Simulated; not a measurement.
# Sn3NiSr, PBE: a self-consistent calculation at fixed positions

Program: an electronic-structure code (development build), plane waves with its own PAW datasets. The cell is strained, with displaced atoms. It was generated, and needn't be a real material.

## Input

Lengths are in Å, energies in eV and positions fractional. Keys for the starting density, mixing and convergence are left out.

```yaml
crystal:
  lattice:
    - [0.157104, 4.539246, -0.099417]
    - [4.803884, 0.157104, -0.197255]
    - [2.706879, 2.462273, -5.710351]
  atoms:
    - { symbol: Sn, position: [0.724051, 0.210049, 0.512862] }
    - { symbol: Sn, position: [0.285286, 0.775364, 0.52172] }
    - { symbol: Sn, position: [0.451213, 0.43986, 0.148418] }
    - { symbol: Ni, position: [0.652494, 0.644689, 0.714521] }
    - { symbol: Sr, position: [0.938972, 0.966991, 0.006223] }
kpoints:
  mp_grid: { grid: [4, 4, 3], shift: [0.0, 0.0, 0.0] }
magnetization:
  spin_polarized: false
scf:
  occupations: { method: fermi_dirac }
  lower_state_search: "off"
hamiltonian:
  pseudopotentials: { kind: paw }
  xc: pbe
basis:
  ecutwfc: 420
```

## Result

- Free energy: -27457.8418 eV per cell, -5491.5684 eV per atom (its zero depends on the PAW datasets)
- Energy extrapolated to zero smearing: -27457.8158 eV per cell
- Valence electrons: 70
- k-points at the start of the run: 26
- Spin: not polarised

Electrons near each atom are the smooth valence density's integral over a sphere (radii in Å: Sn 1.40, Ni 1.38, Sr 1.40). The spheres may overlap, only waves up to 11 Å⁻¹ are summed, and the values aren't ionic charges.

| Atom | Electrons |
|---|---|
| Sn 1 | 12.34 |
| Sn 2 | 12.39 |
| Sn 3 | 12.39 |
| Ni 4 | 17.85 |
| Sr 5 | 8.08 |

Long-wave Fourier components of the smooth valence density, as the integral over the cell of the density times exp(-iG·r), in electrons:

| h k l | d, Å | Re | Im |
|---|---|---|---|
| 0 0 1 | 5.545 | -12.3 | 8.94 |
| 0 1 1 | 4.526 | -17.5 | -5.16 |
| 0 1 0 | 4.271 | -8.78 | 10.0 |
| 1 0 1 | 4.250 | -8.37 | -3.89 |
| 1 0 0 | 4.138 | -16.8 | 12.0 |
| 1 1 1 | 3.401 | 11.2 | 1.01 |
| 1 -1 0 | 3.188 | 10.2 | 0.87 |
| 0 1 2 | 3.045 | 20.5 | 1.94 |
| 1 1 2 | 3.016 | 19.6 | 5.33 |
| 1 0 2 | 2.919 | 12.2 | 3.69 |
| 0 1 -1 | 2.819 | 11.4 | -1.24 |
| 1 0 -1 | 2.812 | 16.0 | -0.34 |
| 1 -1 -1 | 2.795 | 20.8 | -5.50 |
| 1 1 0 | 2.795 | 19.6 | -5.19 |

This state isn't known to be the ground state. Spin polarisation was switched off, and a magnetic state may lie much lower.
